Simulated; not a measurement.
# Pt2Sb2, PBE: a self-consistent calculation at fixed positions

Program: an electronic-structure code (development build), plane waves with its own PAW datasets. The cell is strained, with displaced atoms. It was generated, and needn't be a real material.

## Input

Lengths are in Å, energies in eV and positions fractional. Keys for the starting density, mixing and convergence are left out.

```yaml
crystal:
  lattice:
    - [2.070366, 3.663888, -0.001511]
    - [-1.899489, 3.565233, 0.01545]
    - [-0.02253, 0.010691, 5.5157]
  atoms:
    - { symbol: Pt, position: [0.97821, 0.044807, 0.029616] }
    - { symbol: Pt, position: [0.968974, 0.018522, 0.510726] }
    - { symbol: Sb, position: [0.274578, 0.352267, 0.256974] }
    - { symbol: Sb, position: [0.704231, 0.630693, 0.774027] }
kpoints:
  mp_grid: { grid: [5, 5, 3], shift: [0.5, 0.0, 0.5] }
magnetization:
  spin_polarized: false
scf:
  occupations: { method: fermi_dirac }
  lower_state_search: "off"
hamiltonian:
  pseudopotentials: { kind: paw }
  xc: pbe
basis:
  ecutwfc: 420
```

## Result

- Free energy: -38015.5636 eV per cell, -9503.8909 eV per atom (its zero depends on the PAW datasets)
- Energy extrapolated to zero smearing: -38015.5250 eV per cell
- Valence electrons: 66
- k-points at the start of the run: 38
- Spin: not polarised

Electrons near each atom are the smooth valence density's integral over a sphere (radii in Å: Pt 1.40, Sb 1.40). The spheres may overlap, only waves up to 11 Å⁻¹ are summed, and the values aren't ionic charges.

| Atom | Electrons |
|---|---|
| Pt 1 | 17.35 |
| Pt 2 | 17.21 |
| Sb 3 | 13.30 |
| Sb 4 | 13.31 |

Long-wave Fourier components of the smooth valence density, as its integral over the cell times exp(-iG·r), in electrons:

| h k l | d, Å | Re | Im |
|---|---|---|---|
| 0 0 1 | 5.516 | 1.08 | -1.93 |
| 1 1 0 | 3.611 | 12.8 | -2.34 |
| 1 0 0 | 3.550 | 20.1 | 3.83 |
| 0 1 0 | 3.408 | 11.1 | -5.46 |
| 1 1 1 | 3.027 | 12.9 | -3.41 |
| 1 1 -1 | 3.015 | -14.2 | -4.31 |
| 1 0 -1 | 2.993 | 16.6 | 3.40 |
| 1 0 1 | 2.978 | -17.2 | -1.37 |
| 0 1 1 | 2.911 | -14.8 | -2.22 |
| 0 1 -1 | 2.887 | 12.4 | 1.36 |
| 0 0 2 | 2.758 | 3.30 | -1.85 |
| 1 1 2 | 2.196 | 22.9 | -4.80 |
| 1 1 -2 | 2.187 | 20.8 | 5.26 |
| 1 0 -2 | 2.184 | 17.5 | 7.07 |

This state isn't known to be the ground state.
